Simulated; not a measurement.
# Au2Se7Cu2, a composed functional: a self-consistent calculation at fixed positions

Program: an electronic-structure code (development build), plane waves with its own PAW datasets. The cell is a crystal's, with a point defect. It was generated, and needn't be a real material.

## Input

Lengths are in Å, energies in eV and positions fractional. Keys for the starting density, mixing and convergence are left out.

```yaml
crystal:
  lattice:
    - [4.359469, 0.078524, 0.060196]
    - [0.135426, 7.541777, 0.002316]
    - [-0.362242, -0.00604, 8.245029]
  atoms:
    - { symbol: Au, position: [0.515265, 0.998855, 0.997445] }
    - { symbol: Au, position: [0.50677, 0.501742, 0.000267] }
    - { symbol: Se, position: [0.07036, 0.257479, 0.640757] }
    - { symbol: Se, position: [0.929271, 0.750596, 0.360841] }
    - { symbol: Se, position: [0.58635, 0.497382, 0.306593] }
    - { symbol: Se, position: [0.575072, 0.994428, 0.298037] }
    - { symbol: Se, position: [0.409685, 0.498333, 0.700233] }
    - { symbol: Cu, position: [0.973268, 0.255422, 0.342124] }
    - { symbol: Cu, position: [0.033589, 0.747226, 0.66065] }
    - { symbol: Se, position: [0.145805, 0.246592, 0.061424] }
    - { symbol: Se, position: [0.85457, 0.750688, 0.929932] }
kpoints:
  mp_grid: { grid: [4, 3, 3], shift: [0.5, 0.0, 0.0] }
magnetization:
  spin_polarized: false
scf:
  occupations: { method: fermi_dirac }
  lower_state_search: "off"
hamiltonian:
  pseudopotentials: { kind: paw }
  xc: { exchange: { slater: 0.79, rpw86: 0.21 }, correlation: pbe }
basis:
  ecutwfc: 420
```

## Result

- Free energy: -76483.2931 eV per cell, -6953.0266 eV per atom (its zero depends on the PAW datasets)
- Energy extrapolated to zero smearing: -76483.2188 eV per cell
- Valence electrons: 188
- k-points at the start of the run: 18
- Spin: not polarised

Electrons near each atom are the smooth valence density's integral over a sphere (radii in Å: Au 1.40, Se 1.40, Cu 1.40). The spheres may overlap, only waves up to 11 Å⁻¹ are summed, and the values aren't ionic charges.

| Atom | Electrons |
|---|---|
| Au 1 | 17.84 |
| Au 2 | 17.87 |
| Se 3 | 14.79 |
| Se 4 | 14.89 |
| Se 5 | 14.89 |
| Se 6 | 14.89 |
| Se 7 | 14.92 |
| Cu 8 | 18.43 |
| Cu 9 | 18.36 |
| Se 10 | 14.93 |
| Se 11 | 15.05 |

Long-wave Fourier components of the smooth valence density, as its integral over the cell times exp(-iG·r), in electrons:

| h k l | d, Å | Re | Im |
|---|---|---|---|
| 0 0 1 | 8.249 | 9.77 | -12.8 |
| 0 1 0 | 7.538 | -16.0 | 0.40 |
| 0 1 -1 | 5.565 | 24.7 | 13.9 |
| 0 1 1 | 5.564 | -12.2 | -13.5 |
| 1 0 0 | 4.356 | 8.57 | 6.97 |
| 0 0 2 | 4.125 | -2.59 | 9.67 |
| 1 0 -1 | 3.901 | -58.0 | -10.8 |
| 1 1 0 | 3.832 | -15.4 | 6.12 |
| 1 0 1 | 3.805 | -11.8 | 10.9 |
| 0 2 0 | 3.769 | -16.5 | 2.73 |
| 1 -1 0 | 3.714 | 32.5 | 7.01 |
| 0 1 -2 | 3.619 | 22.5 | -7.76 |
| 0 1 2 | 3.618 | -3.37 | 5.63 |
| 1 1 -1 | 3.511 | 5.95 | -10.6 |

This state isn't known to be the ground state.
